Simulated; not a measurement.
# Cu2TmGe2, PBE: a self-consistent calculation at fixed positions

Program: an electronic-structure code (development build), plane waves with its own PAW datasets. The cell is strained, with displaced atoms. It was generated, and needn't be a real material.

## Input

Lengths are in Å, energies in eV and positions fractional. Keys for the starting density, mixing and convergence are left out.

```yaml
crystal:
  lattice:
    - [0.004265, 3.993831, -0.006739]
    - [4.010966, 0.004265, -0.090847]
    - [2.125152, 2.007766, -5.142026]
  atoms:
    - { symbol: Cu, position: [0.350542, 0.427234, 0.284635] }
    - { symbol: Cu, position: [0.600355, 0.585839, 0.772477] }
    - { symbol: Tm, position: [0.024299, 0.995395, 0.970452] }
    - { symbol: Ge, position: [0.739771, 0.223089, 0.51883] }
    - { symbol: Ge, position: [0.189653, 0.804551, 0.499406] }
kpoints:
  mp_grid: { grid: [5, 5, 4], shift: [0.5, 0.0, 0.0] }
magnetization:
  spin_polarized: false
scf:
  occupations: { method: fermi_dirac }
  lower_state_search: "off"
hamiltonian:
  pseudopotentials: { kind: paw }
  xc: pbe
basis:
  ecutwfc: 420
```

## Result

- Free energy: -34752.3273 eV per cell, -6950.4655 eV per atom (its zero depends on the PAW datasets)
- Energy extrapolated to zero smearing: -34752.1322 eV per cell
- Valence electrons: 89
- k-points at the start of the run: 51
- Spin: not polarised

Electrons near each atom are the smooth valence density's integral over a sphere (radii in Å: Cu 1.40, Tm 1.40, Ge 1.40). The spheres may overlap, only waves up to 11 Å⁻¹ are summed, and the values aren't ionic charges.

| Atom | Electrons |
|---|---|
| Cu 1 | 18.99 |
| Cu 2 | 18.89 |
| Tm 3 | 20.85 |
| Ge 4 | 13.31 |
| Ge 5 | 13.33 |

Long-wave Fourier components of the smooth valence density, as the integral over the cell of the density times exp(-iG·r), in electrons:

| h k l | d, Å | Re | Im |
|---|---|---|---|
| 0 0 1 | 5.089 | -5.92 | 5.27 |
| 0 1 1 | 3.789 | -0.67 | 7.50 |
| 1 0 1 | 3.722 | -8.60 | 0.36 |
| 1 0 0 | 3.714 | -1.53 | -5.40 |
| 0 1 0 | 3.672 | -4.84 | 1.18 |
| 1 1 1 | 2.832 | 23.2 | -2.29 |
| 1 -1 0 | 2.826 | 25.2 | -2.72 |
| 0 1 2 | 2.650 | 38.8 | -4.51 |
| 1 0 2 | 2.590 | 39.0 | -0.52 |
| 1 0 -1 | 2.582 | 30.6 | 1.24 |
| 0 0 2 | 2.545 | 5.41 | 12.6 |
| 0 1 -1 | 2.533 | 22.1 | -0.18 |
| 1 1 2 | 2.512 | 21.8 | 6.12 |
| 1 -1 -1 | 2.503 | 20.3 | -2.37 |

This state isn't known to be the ground state. Spin polarisation was switched off, and a magnetic state may lie much lower.
